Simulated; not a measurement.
# CrO3Pb, r2SCAN +U: a self-consistent calculation at fixed positions

Program: an electronic-structure code (development build), plane waves with its own PAW datasets. The cell is a known structure type with other elements put in, at an estimated volume. It was generated, and needn't be a real material.

## Input

Lengths are in Å, energies in eV and positions fractional. Keys for the starting density, mixing and convergence are left out.

```yaml
crystal:
  lattice:
    - [3.89805949, 0.0, 0.0]
    - [0.0, 3.89805949, 0.0]
    - [0.0, 0.0, 3.89805949]
  atoms:
    - { symbol: Cr, position: [0.0, 0.0, 0.0], spin: 2.0 }
    - { symbol: O, position: [0.5, 0.0, 0.0] }
    - { symbol: O, position: [0.0, 0.5, 0.0] }
    - { symbol: O, position: [0.0, 0.0, 0.5] }
    - { symbol: Pb, position: [0.5, 0.5, 0.5] }
kpoints:
  mp_grid: { grid: [5, 5, 5], shift: [0.5, 0.5, 0.5] }
magnetization:
  spin_polarized: true
scf:
  occupations: { method: fermi_dirac, width: 0.0166 }
hamiltonian:
  pseudopotentials: { kind: paw }
  xc: r2scan
  hubbard:
    projectors: all-electron-ortho-atomic
    sites: [{ species: Cr, l: d, u_eff: 2.66 }]
basis:
  ecutwfc: 500
```

## Result

- Free energy: -17008.1187 eV per cell, -3401.6237 eV per atom (its zero depends on the PAW datasets)
- Energy extrapolated to zero smearing: -17008.1171 eV per cell
- Valence electrons: 46
- k-points at the start of the run: 10
- Spin: collinear
- Total spin moment of the cell: about 2.0 μB

Electrons near each atom are the smooth valence density's integral over a sphere (radii in Å: Cr 1.40, O 0.95, Pb 1.40). The spheres may overlap, only waves up to 11 Å⁻¹ are summed, and the values aren't ionic charges. The spin moments are the program's own, from other spheres that don't overlap.

| Atom | Electrons | Spin moment, μB |
|---|---|---|
| Cr 1 | 14.25 | 2.16 |
| O 2 | 5.70 | -0.17 |
| O 3 | 5.70 | -0.17 |
| O 4 | 5.70 | -0.17 |
| Pb 5 | 11.74 | -0.06 |

Eigenvalues of the Hubbard occupation matrices (spin up; spin down):

- Cr 1 3d: 0.34 0.34 0.90 0.90 0.90; 0.11 0.11 0.11 0.26 0.26

Long-wave Fourier components of the smooth valence density, as its integral over the cell times exp(-iG·r), in electrons:

| h k l | d, Å | Re | Im |
|---|---|---|---|
| 0 0 1 | 3.898 | 6.45 | 0.00 |
| 0 1 0 | 3.898 | 6.45 | 0.00 |
| 1 0 0 | 3.898 | 6.45 | 0.00 |
| 0 1 1 | 2.756 | 11.2 | 0.00 |
| 0 1 -1 | 2.756 | 11.2 | 0.00 |
| 1 0 1 | 2.756 | 11.2 | 0.00 |
| 1 0 -1 | 2.756 | 11.2 | 0.00 |
| 1 1 0 | 2.756 | 11.2 | 0.00 |
| 1 -1 0 | 2.756 | 11.2 | 0.00 |
| 1 1 1 | 2.251 | -8.40 | 0.00 |
| 1 1 -1 | 2.251 | -8.40 | 0.00 |
| 1 -1 1 | 2.251 | -8.40 | 0.00 |
| 1 -1 -1 | 2.251 | -8.40 | 0.00 |
| 0 0 2 | 1.949 | 19.2 | 0.00 |

This state isn't known to be the ground state.
